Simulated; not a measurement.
# Ag2Hg2As2S6, PBE: a self-consistent calculation at fixed positions

Program: an electronic-structure code (development build), plane waves with its own PAW datasets. The cell is a slab in vacuum. It was generated, and needn't be a real material.

## Input

Lengths are in Å, energies in eV and positions fractional. Keys for the starting density, mixing and convergence are left out.

```yaml
crystal:
  lattice:
    - [6.781473, 0.0, 0.0]
    - [-2.97857, 5.778551, 0.0]
    - [0.0, 0.0, 22.12636487]
  atoms:
    - { symbol: Ag, position: [0.403582, 0.419668, 0.61584291] }
    - { symbol: Ag, position: [0.185751, 0.125931, 0.46237467] }
    - { symbol: Hg, position: [0.908357, 0.514456, 0.43325143] }
    - { symbol: Hg, position: [0.745927, 0.119731, 0.60172969] }
    - { symbol: As, position: [0.057243, 0.772618, 0.5904258] }
    - { symbol: As, position: [0.529717, 0.818512, 0.45375546] }
    - { symbol: S, position: [0.720028, 0.77879, 0.55477637] }
    - { symbol: S, position: [0.519193, 0.493343, 0.39773882] }
    - { symbol: S, position: [0.246913, 0.820438, 0.38415709] }
    - { symbol: S, position: [0.073804, 0.481817, 0.53787819] }
    - { symbol: S, position: [0.368512, 0.107301, 0.54805391] }
    - { symbol: S, position: [0.871671, 0.169557, 0.40556724] }
kpoints:
  mp_grid: { grid: [3, 3, 1], shift: [0.5, 0.5, 0.0] }
magnetization:
  spin_polarized: false
scf:
  occupations: { method: fermi_dirac, width: 0.0222 }
  lower_state_search: "off"
hamiltonian:
  pseudopotentials: { kind: paw }
  xc: pbe
efield:
  axis: 3
  dipole_correction: true
basis:
  ecutwfc: 420
```

## Result

- Free energy: -57929.6651 eV per cell, -4827.4721 eV per atom (its zero depends on the PAW datasets)
- Energy extrapolated to zero smearing: -57929.6561 eV per cell
- Valence electrons: 144
- k-points at the start of the run: 5
- Spin: not polarised

Electrons near each atom are the smooth valence density's integral over a sphere (radii in Å: Ag 1.40, Hg 1.40, As 1.40, S 1.32). The spheres may overlap, only waves up to 11 Å⁻¹ are summed, and the values aren't ionic charges.

| Atom | Electrons |
|---|---|
| Ag 1 | 17.90 |
| Ag 2 | 18.03 |
| Hg 3 | 18.75 |
| Hg 4 | 18.55 |
| As 5 | 13.93 |
| As 6 | 13.74 |
| S 7 | 5.31 |
| S 8 | 5.10 |
| S 9 | 5.15 |
| S 10 | 5.26 |
| S 11 | 5.37 |
| S 12 | 5.33 |

Long-wave Fourier components of the smooth valence density, as its integral over the cell times exp(-iG·r), in electrons:

| h k l | d, Å | Re | Im |
|---|---|---|---|
| 0 0 1 | 22.126 | -124 | 9.86 |
| 0 0 2 | 11.063 | 73.3 | -12.2 |
| 0 0 3 | 7.375 | -13.5 | 3.66 |
| 1 0 0 | 6.028 | 5.13 | -2.13 |
| 1 0 1 | 5.816 | -7.79 | -3.43 |
| 1 0 -1 | 5.816 | -4.70 | 8.34 |
| 0 1 0 | 5.779 | -0.67 | -4.33 |
| 1 -1 0 | 5.665 | -0.30 | -1.71 |
| 0 1 1 | 5.591 | 5.39 | 4.69 |
| 0 1 -1 | 5.591 | -7.61 | 0.82 |
| 0 0 4 | 5.532 | -32.4 | 13.2 |
| 1 -1 1 | 5.488 | -2.23 | 8.25 |
| 1 -1 -1 | 5.488 | 3.23 | -4.22 |
| 1 0 2 | 5.293 | 10.8 | 4.85 |

This state isn't known to be the ground state.
